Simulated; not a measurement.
# SnNbRh, a composed functional: a self-consistent calculation at fixed positions

Program: an electronic-structure code (development build), plane waves with its own PAW datasets. The cell matches entry 1523921 of the Crystallography Open Database, at 1.045 times its volume per atom.

## Input

Lengths are in Å, energies in eV and positions fractional. Keys for the starting density, mixing and convergence are left out.

```yaml
crystal:
  lattice:
    - [0.0, 3.111557, 3.111557]
    - [3.111557, 0.0, 3.111557]
    - [3.111557, 3.111557, 0.0]
  atoms:
    - { symbol: Sn, position: [0.25, 0.25, 0.25] }
    - { symbol: Nb, position: [0.0, 0.0, 0.0] }
    - { symbol: Rh, position: [0.5, 0.5, 0.5] }
kpoints:
  mp_grid: { grid: [5, 5, 5], shift: [0.0, 0.0, 0.0] }
magnetization:
  spin_polarized: false
scf:
  occupations: { method: fermi_dirac }
  lower_state_search: "off"
hamiltonian:
  pseudopotentials: { kind: paw }
  xc: { exchange: slater, correlation: pbe }
basis:
  ecutwfc: 420
```

## Result

- Free energy: -16447.1230 eV per cell, -5482.3743 eV per atom (its zero depends on the PAW datasets)
- Energy extrapolated to zero smearing: -16447.0624 eV per cell
- Valence electrons: 44
- k-points at the start of the run: 10
- Spin: not polarised

Electrons near each atom are the smooth valence density's integral over a sphere (radii in Å: Sn 1.40, Nb 1.40, Rh 1.40). The spheres may overlap, only waves up to 11 Å⁻¹ are summed, and the values aren't ionic charges.

| Atom | Electrons |
|---|---|
| Sn 1 | 12.79 |
| Nb 2 | 11.20 |
| Rh 3 | 16.19 |

Long-wave Fourier components of the smooth valence density, as its integral over the cell times exp(-iG·r), in electrons:

| h k l | d, Å | Re | Im |
|---|---|---|---|
| 0 1 0 | 3.593 | -4.20 | -9.32 |
| 1 0 0 | 3.593 | -4.20 | -9.32 |
| 1 1 1 | 3.593 | -4.20 | 9.32 |
| 0 0 1 | 3.593 | -4.20 | -9.32 |
| 0 1 1 | 3.112 | 9.47 | 0.00 |
| 1 0 1 | 3.112 | 9.47 | 0.00 |
| 1 1 0 | 3.112 | 9.47 | 0.00 |
| 1 2 1 | 2.200 | 17.8 | 0.00 |
| 2 1 1 | 2.200 | 17.8 | 0.00 |
| 0 1 -1 | 2.200 | 17.8 | 0.00 |
| 1 0 -1 | 2.200 | 17.8 | 0.00 |
| 1 1 2 | 2.200 | 17.8 | 0.00 |
| 1 -1 0 | 2.200 | 17.8 | 0.00 |
| 1 2 2 | 1.876 | -2.67 | -4.66 |

This state isn't known to be the ground state.
